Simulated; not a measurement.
# CNH5, B3LYP5: a self-consistent calculation at fixed positions

Program: an electronic-structure code (development build), plane waves with its own PAW datasets. The system is an isolated atom, molecule or cluster in a periodic box.

## Input

Lengths are in Å, energies in eV and positions fractional. Keys for the starting density, mixing and convergence are left out.

```yaml
crystal:
  lattice:
    - [13.341091, 0.0, 0.0]
    - [0.0, 13.394029, 0.0]
    - [0.0, 0.0, 13.927773]
  atoms:
    - { symbol: C, position: [0.495967546, 0.517103806, 0.448389346] }
    - { symbol: "N", position: [0.522620456, 0.485249124, 0.54294906] }
    - { symbol: H, position: [0.566869562, 0.531674531, 0.418390001] }
    - { symbol: H, position: [0.433130438, 0.568581462, 0.443956386] }
    - { symbol: H, position: [0.457813524, 0.451466839, 0.414885595] }
    - { symbol: H, position: [0.498614416, 0.546875258, 0.585114405] }
    - { symbol: H, position: [0.481361396, 0.431418538, 0.561495655] }
kpoints:
  mp_grid: { grid: [1, 1, 1], shift: [0, 0, 0] }
magnetization:
  spin_polarized: false
scf:
  occupations: { method: fermi_dirac }
hamiltonian:
  pseudopotentials: { kind: paw }
  xc: b3lyp5
total_charge: -1
basis:
  ecutwfc: 420
```

## Result

- Free energy: -717.7366 eV per cell, -102.5338 eV per atom (its zero depends on the PAW datasets)
- Valence electrons: 15
- k-points at the start of the run: 1
- Spin: not polarised

Electrons near each atom are the smooth valence density's integral over a sphere (radii in Å: C 1.06, N 1.02, H 0.66). The spheres may overlap, only waves up to 11 Å⁻¹ are summed, and the values aren't ionic charges.

| Atom | Electrons |
|---|---|
| C 1 | 4.79 |
| N 2 | 5.56 |
| H 3 | 0.93 |
| H 4 | 0.89 |
| H 5 | 0.86 |
| H 6 | 0.90 |
| H 7 | 1.13 |

Long-wave Fourier components of the smooth valence density, as its integral over the cell times exp(-iG·r), in electrons:

| h k l | d, Å | Re | Im |
|---|---|---|---|
| 0 0 1 | 13.928 | -12.9 | -0.33 |
| 0 1 0 | 13.394 | -13.4 | 0.16 |
| 1 0 0 | 13.341 | -13.5 | 0.12 |
| 0 1 1 | 9.654 | 12.6 | 0.22 |
| 0 1 -1 | 9.654 | 11.9 | -0.41 |
| 1 0 1 | 9.634 | 12.0 | -0.01 |
| 1 0 -1 | 9.634 | 12.6 | -0.55 |
| 1 1 0 | 9.452 | 12.9 | -0.44 |
| 1 -1 0 | 9.452 | 12.8 | -0.26 |
| 1 1 1 | 7.821 | -11.9 | 0.17 |
| 1 1 -1 | 7.821 | -11.7 | 0.66 |
| 1 -1 1 | 7.821 | -11.1 | -0.02 |
| 1 -1 -1 | 7.821 | -12.2 | 0.59 |
| 0 0 2 | 6.964 | 9.60 | 0.51 |

This state isn't known to be the ground state.
